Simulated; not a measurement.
# N2BrIEr2, PBE +U: a self-consistent calculation at fixed positions

Program: an electronic-structure code (development build), plane waves with its own PAW datasets. The cell is a crystal's, with a point defect. It was generated, and needn't be a real material.

## Input

Lengths are in Å, energies in eV and positions fractional. Keys for the starting density, mixing and convergence are left out.

```yaml
crystal:
  lattice:
    - [1.916876, 3.348866, -0.057155]
    - [-1.921344, 3.351445, -0.019441]
    - [-2.012111, 1.009827, 9.374901]
  atoms:
    - { symbol: "N", position: [0.195817, 0.615247, 0.591987] }
    - { symbol: "N", position: [0.792412, 0.387708, 0.404042] }
    - { symbol: Br, position: [0.382479, 0.226616, 0.167625] }
    - { symbol: I, position: [0.612175, 0.761518, 0.83243] }
    - { symbol: Er, position: [0.105198, 0.770731, 0.352301] }
    - { symbol: Er, position: [0.87765, 0.227362, 0.650699] }
kpoints:
  mp_grid: { grid: [6, 6, 2], shift: [0.0, 0.5, 0.5] }
magnetization:
  spin_polarized: false
scf:
  occupations: { method: cold, width: 0.0373 }
hamiltonian:
  pseudopotentials: { kind: paw }
  xc: pbe
  hubbard: { projectors: atomic, sites: [{ species: Er, l: f, u_eff: 4.28 }] }
total_charge: 2
basis:
  ecutwfc: 420
```

## Result

- Free energy: -35254.4977 eV per cell, -5875.7496 eV per atom (its zero depends on the PAW datasets)
- Energy extrapolated to zero smearing: -35254.4979 eV per cell
- Valence electrons: 76
- k-points at the start of the run: 36
- Spin: not polarised

Electrons near each atom are the smooth valence density's integral over a sphere (radii in Å: N 1.02, Br 1.40, I 1.40, Er 1.40). The spheres may overlap, only waves up to 11 Å⁻¹ are summed, and the values aren't ionic charges.

| Atom | Electrons |
|---|---|
| N 1 | 4.57 |
| N 2 | 4.55 |
| Br 3 | 5.85 |
| I 4 | 14.92 |
| Er 5 | 20.04 |
| Er 6 | 20.18 |

Eigenvalues of the Hubbard occupation matrices (for one spin):

- Er 5 4f: 0.02 0.73 0.97 0.98 0.99 0.99 0.99
- Er 6 4f: 0.01 0.78 0.97 0.97 0.98 0.99 0.99

Long-wave Fourier components of the smooth valence density, as its integral over the cell times exp(-iG·r), in electrons:

| h k l | d, Å | Re | Im |
|---|---|---|---|
| 0 0 1 | 9.366 | -21.5 | 8.40 |
| 0 0 2 | 4.683 | -16.7 | 7.50 |
| 1 1 0 | 3.335 | 15.9 | -4.22 |
| 0 1 1 | 3.311 | 12.4 | 3.96 |
| 1 0 0 | 3.293 | 14.6 | 6.15 |
| 1 0 -1 | 3.259 | -0.40 | 7.40 |
| 1 1 1 | 3.241 | 0.09 | -7.22 |
| 0 1 0 | 3.238 | 0.00 | 7.54 |
| 0 0 3 | 3.122 | 16.0 | -0.96 |
| 1 1 -1 | 3.051 | -39.8 | -0.41 |
| 0 1 2 | 3.017 | -38.1 | -3.00 |
| 1 0 1 | 2.975 | -38.1 | -3.68 |
| 1 0 -2 | 2.900 | -5.80 | 0.71 |
| 0 1 -1 | 2.859 | -7.15 | 2.70 |

This state isn't known to be the ground state.
